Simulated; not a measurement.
# Mn2Sn4, r2SCAN: a self-consistent calculation at fixed positions

Program: an electronic-structure code (development build), plane waves with its own PAW datasets. The cell is a crystal's, with a point defect. It was generated, and needn't be a real material.

## Input

Lengths are in Å, energies in eV and positions fractional. Keys for the starting density, mixing and convergence are left out.

```yaml
crystal:
  lattice:
    - [-0.003001, -0.000968, 5.334603]
    - [3.267431, -3.272974, 2.666056]
    - [3.268464, 3.271006, -2.669733]
  atoms:
    - { symbol: Mn, position: [0.254774, 0.016138, 0.00156] }
    - { symbol: Sn, position: [0.776279, 0.989823, 0.012914] }
    - { symbol: Sn, position: [0.657984, 0.493171, 0.828896] }
    - { symbol: Sn, position: [0.134563, 0.199662, 0.499682] }
    - { symbol: Sn, position: [0.358085, 0.478615, 0.180829] }
    - { symbol: Mn, position: [0.835921, 0.838657, 0.521237] }
kpoints:
  mp_grid: { grid: [4, 4, 4], shift: [0.5, 0.0, 0.0] }
magnetization:
  spin_polarized: false
scf:
  occupations: { method: fermi_dirac }
  lower_state_search: "off"
hamiltonian:
  pseudopotentials: { kind: paw }
  xc: r2scan
basis:
  ecutwfc: 500
```

## Result

- Free energy: -31956.5211 eV per cell, -5326.0869 eV per atom (its zero depends on the PAW datasets)
- Energy extrapolated to zero smearing: -31956.3868 eV per cell
- Valence electrons: 86
- k-points at the start of the run: 32
- Spin: not polarised

Electrons near each atom are the smooth valence density's integral over a sphere (radii in Å: Mn 1.40, Sn 1.40). The spheres may overlap, only waves up to 11 Å⁻¹ are summed, and the values aren't ionic charges.

| Atom | Electrons |
|---|---|
| Mn 1 | 14.64 |
| Sn 2 | 12.68 |
| Sn 3 | 12.35 |
| Sn 4 | 12.35 |
| Sn 5 | 12.37 |
| Mn 6 | 14.21 |

Long-wave Fourier components of the smooth valence density, as its integral over the cell times exp(-iG·r), in electrons:

| h k l | d, Å | Re | Im |
|---|---|---|---|
| 0 1 0 | 4.625 | 12.0 | -2.01 |
| 0 0 1 | 4.623 | 9.76 | 0.38 |
| 1 1 -1 | 4.135 | 0.68 | -3.90 |
| 1 0 -1 | 4.135 | -1.60 | -5.86 |
| 1 0 0 | 4.134 | 2.41 | 1.22 |
| 1 1 0 | 4.130 | -0.12 | 0.46 |
| 0 1 -1 | 3.272 | 5.38 | -2.30 |
| 0 1 1 | 3.268 | 1.46 | -2.02 |
| 2 1 -1 | 2.667 | 14.6 | 5.16 |
| 1 -1 0 | 2.566 | 26.8 | -0.67 |
| 1 1 -2 | 2.566 | -25.3 | -2.84 |
| 1 2 -1 | 2.565 | 21.2 | -1.92 |
| 1 -1 -1 | 2.565 | -19.7 | -5.91 |
| 1 0 -2 | 2.565 | 21.1 | 1.52 |

This state isn't known to be the ground state.
